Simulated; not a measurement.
# Cr2O2Br, r2SCAN: a self-consistent calculation at fixed positions

Program: an electronic-structure code (development build), plane waves with its own PAW datasets. The cell is a crystal's, with a point defect. It was generated, and needn't be a real material.

## Input

Lengths are in Å, energies in eV and positions fractional. Keys for the starting density, mixing and convergence are left out.

```yaml
crystal:
  lattice:
    - [3.755316, 0.032352, 0.036417]
    - [0.027068, 3.106684, -0.066055]
    - [0.078812, -0.17086, 8.389094]
  atoms:
    - { symbol: Cr, position: [0.225564, 0.25863, 0.109425] }
    - { symbol: Cr, position: [0.742679, 0.764575, 0.902443] }
    - { symbol: O, position: [0.236437, 0.761426, 0.95204] }
    - { symbol: O, position: [0.768234, 0.22504, 0.037323] }
    - { symbol: Br, position: [0.727328, 0.257707, 0.673114] }
kpoints:
  mp_grid: { grid: [5, 6, 2], shift: [0.5, 0.5, 0.0] }
magnetization:
  spin_polarized: false
scf:
  occupations: { method: gaussian, width: 0.1617 }
  lower_state_search: "off"
hamiltonian:
  pseudopotentials: { kind: paw }
  xc: r2scan
basis:
  ecutwfc: 500
```

## Result

- Free energy: -10692.6998 eV per cell, -2138.5400 eV per atom (its zero depends on the PAW datasets)
- Energy extrapolated to zero smearing: -10692.6254 eV per cell
- Valence electrons: 47
- k-points at the start of the run: 30
- Spin: not polarised

Electrons near each atom are the smooth valence density's integral over a sphere (radii in Å: Cr 1.40, O 0.95, Br 1.40). The spheres may overlap, only waves up to 11 Å⁻¹ are summed, and the values aren't ionic charges.

| Atom | Electrons |
|---|---|
| Cr 1 | 13.68 |
| Cr 2 | 14.34 |
| O 3 | 5.77 |
| O 4 | 5.86 |
| Br 5 | 6.18 |

Long-wave Fourier components of the smooth valence density, as its integral over the cell times exp(-iG·r), in electrons:

| h k l | d, Å | Re | Im |
|---|---|---|---|
| 0 0 1 | 8.382 | 29.0 | 5.20 |
| 0 0 2 | 4.191 | 12.3 | -3.55 |
| 1 0 0 | 3.754 | 1.56 | 3.98 |
| 1 0 1 | 3.452 | -10.7 | -2.73 |
| 1 0 -1 | 3.401 | 14.5 | 0.65 |
| 0 1 0 | 3.104 | 1.29 | -3.01 |
| 0 1 -1 | 2.952 | 12.2 | 1.03 |
| 0 1 1 | 2.872 | -9.45 | 2.10 |
| 1 0 2 | 2.824 | -9.64 | -1.44 |
| 0 0 3 | 2.794 | 1.80 | 0.82 |
| 1 0 -2 | 2.770 | 11.8 | 1.55 |
| 0 1 -2 | 2.546 | 22.5 | 0.88 |
| 0 1 2 | 2.446 | -19.7 | 2.94 |
| 1 1 0 | 2.414 | -6.59 | -0.10 |

This state isn't known to be the ground state.
